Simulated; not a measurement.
# SnCs2Br6, PBE: a self-consistent calculation at fixed positions

Program: an electronic-structure code (development build), plane waves with its own PAW datasets. The cell is a known structure type with other elements put in, at an estimated volume. It was generated, and needn't be a real material.

## Input

Lengths are in Å, energies in eV and positions fractional. Keys for the starting density, mixing and convergence are left out.

```yaml
crystal:
  lattice:
    - [0.0, 5.410227, 5.410227]
    - [5.410227, 0.0, 5.410227]
    - [5.410227, 5.410227, 0.0]
  atoms:
    - { symbol: Sn, position: [0.0, 0.0, 0.0] }
    - { symbol: Cs, position: [0.25, 0.25, 0.25] }
    - { symbol: Cs, position: [0.75, 0.75, 0.75] }
    - { symbol: Br, position: [0.765, 0.235, 0.235] }
    - { symbol: Br, position: [0.235, 0.765, 0.235] }
    - { symbol: Br, position: [0.235, 0.765, 0.765] }
    - { symbol: Br, position: [0.765, 0.235, 0.765] }
    - { symbol: Br, position: [0.235, 0.235, 0.765] }
    - { symbol: Br, position: [0.765, 0.765, 0.235] }
kpoints:
  mp_grid: { grid: [3, 3, 3], shift: [0.0, 0.0, 0.0] }
magnetization:
  spin_polarized: false
scf:
  occupations: { method: fermi_dirac, width: 0.0243 }
  lower_state_search: "off"
hamiltonian:
  pseudopotentials: { kind: paw }
  xc: pbe
basis:
  ecutwfc: 420
```

## Result

- Free energy: -34075.7590 eV per cell, -3786.1954 eV per atom (its zero depends on the PAW datasets)
- Energy extrapolated to zero smearing: -34075.7590 eV per cell
- Valence electrons: 74
- k-points at the start of the run: 4
- Spin: not polarised

Electrons near each atom are the smooth valence density's integral over a sphere (radii in Å: Sn 1.40, Cs 1.40, Br 1.40). The spheres may overlap, only waves up to 11 Å⁻¹ are summed, and the values aren't ionic charges.

| Atom | Electrons |
|---|---|
| Sn 1 | 12.36 |
| Cs 2 | 6.68 |
| Cs 3 | 6.68 |
| Br 4 | 6.12 |
| Br 5 | 6.12 |
| Br 6 | 6.12 |
| Br 7 | 6.12 |
| Br 8 | 6.12 |
| Br 9 | 6.12 |

Long-wave Fourier components of the smooth valence density, as its integral over the cell times exp(-iG·r), in electrons:

| h k l | d, Å | Re | Im |
|---|---|---|---|
| 0 0 1 | 6.247 | 15.1 | 0.00 |
| 0 1 0 | 6.247 | 15.1 | 0.00 |
| 1 0 0 | 6.247 | 15.1 | 0.00 |
| 1 1 1 | 6.247 | 15.1 | 0.00 |
| 0 1 1 | 5.410 | 9.96 | 0.00 |
| 1 0 1 | 5.410 | 9.96 | 0.00 |
| 1 1 0 | 5.410 | 9.96 | 0.00 |
| 0 1 -1 | 3.826 | 10.4 | 0.00 |
| 1 0 -1 | 3.826 | 10.4 | 0.00 |
| 1 1 2 | 3.826 | 10.4 | 0.00 |
| 1 2 1 | 3.826 | 10.4 | 0.00 |
| 1 -1 0 | 3.826 | 10.4 | 0.00 |
| 2 1 1 | 3.826 | 10.4 | 0.00 |
| 0 1 2 | 3.263 | 7.97 | 0.00 |

This state isn't known to be the ground state.
